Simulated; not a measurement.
# Si6CuCe2, PBE: a self-consistent calculation at fixed positions

Program: an electronic-structure code (development build), plane waves with its own PAW datasets. The cell is a known structure type with other elements put in, at an estimated volume. It was generated, and needn't be a real material.

## Input

Lengths are in Å, energies in eV and positions fractional. Keys for the starting density, mixing and convergence are left out.

```yaml
crystal:
  lattice:
    - [-3.970151, 0.0, 0.0]
    - [0.0, -4.106139, 0.0]
    - [0.0, 2.053069, 10.491734]
  atoms:
    - { symbol: Si, position: [0.5, 0.126, 0.252] }
    - { symbol: Si, position: [0.5, 0.554, 0.108] }
    - { symbol: Cu, position: [0.5, 0.233, 0.466] }
    - { symbol: Si, position: [0.0, 0.28, 0.56] }
    - { symbol: Si, position: [0.5, 0.897, 0.794] }
    - { symbol: Ce, position: [0.0, 0.0, 0.0] }
    - { symbol: Si, position: [0.0, 0.392, 0.784] }
    - { symbol: Ce, position: [0.0, 0.667, 0.334] }
    - { symbol: Si, position: [0.5, 0.782, 0.564] }
kpoints:
  mp_grid: { grid: [5, 5, 2], shift: [0.0, 0.5, 0.0] }
magnetization:
  spin_polarized: false
scf:
  occupations: { method: fermi_dirac }
  lower_state_search: "off"
hamiltonian:
  pseudopotentials: { kind: paw }
  xc: pbe
basis:
  ecutwfc: 420
```

## Result

- Free energy: -23594.2224 eV per cell, -2621.5803 eV per atom (its zero depends on the PAW datasets)
- Energy extrapolated to zero smearing: -23594.0480 eV per cell
- Valence electrons: 67
- k-points at the start of the run: 18
- Spin: not polarised

Electrons near each atom are the smooth valence density's integral over a sphere (radii in Å: Si 1.40, Cu 1.40, Ce 1.40). The spheres may overlap, only waves up to 11 Å⁻¹ are summed, and the values aren't ionic charges.

| Atom | Electrons |
|---|---|
| Si 1 | 3.52 |
| Si 2 | 3.33 |
| Cu 3 | 19.38 |
| Si 4 | 3.60 |
| Si 5 | 3.20 |
| Ce 6 | 9.37 |
| Si 7 | 3.17 |
| Ce 8 | 9.46 |
| Si 9 | 3.42 |

Long-wave Fourier components of the smooth valence density, as its integral over the cell times exp(-iG·r), in electrons:

| h k l | d, Å | Re | Im |
|---|---|---|---|
| 0 0 1 | 10.492 | -14.8 | -9.55 |
| 0 0 2 | 5.246 | 17.0 | 10.9 |
| 0 1 0 | 4.030 | 4.71 | -11.0 |
| 0 1 -1 | 4.030 | 4.71 | 11.0 |
| 1 0 0 | 3.970 | -6.57 | 0.00 |
| 1 0 1 | 3.713 | 17.0 | 0.80 |
| 1 0 -1 | 3.713 | 17.0 | -0.80 |
| 0 1 1 | 3.541 | 4.80 | 15.1 |
| 0 1 -2 | 3.541 | 4.80 | -15.1 |
| 0 0 3 | 3.497 | -4.83 | -8.55 |
| 1 0 2 | 3.166 | -10.1 | -0.81 |
| 1 0 -2 | 3.166 | -10.1 | 0.81 |
| 0 1 2 | 2.935 | 8.83 | -14.2 |
| 0 1 -3 | 2.935 | 8.83 | 14.2 |

This state isn't known to be the ground state.
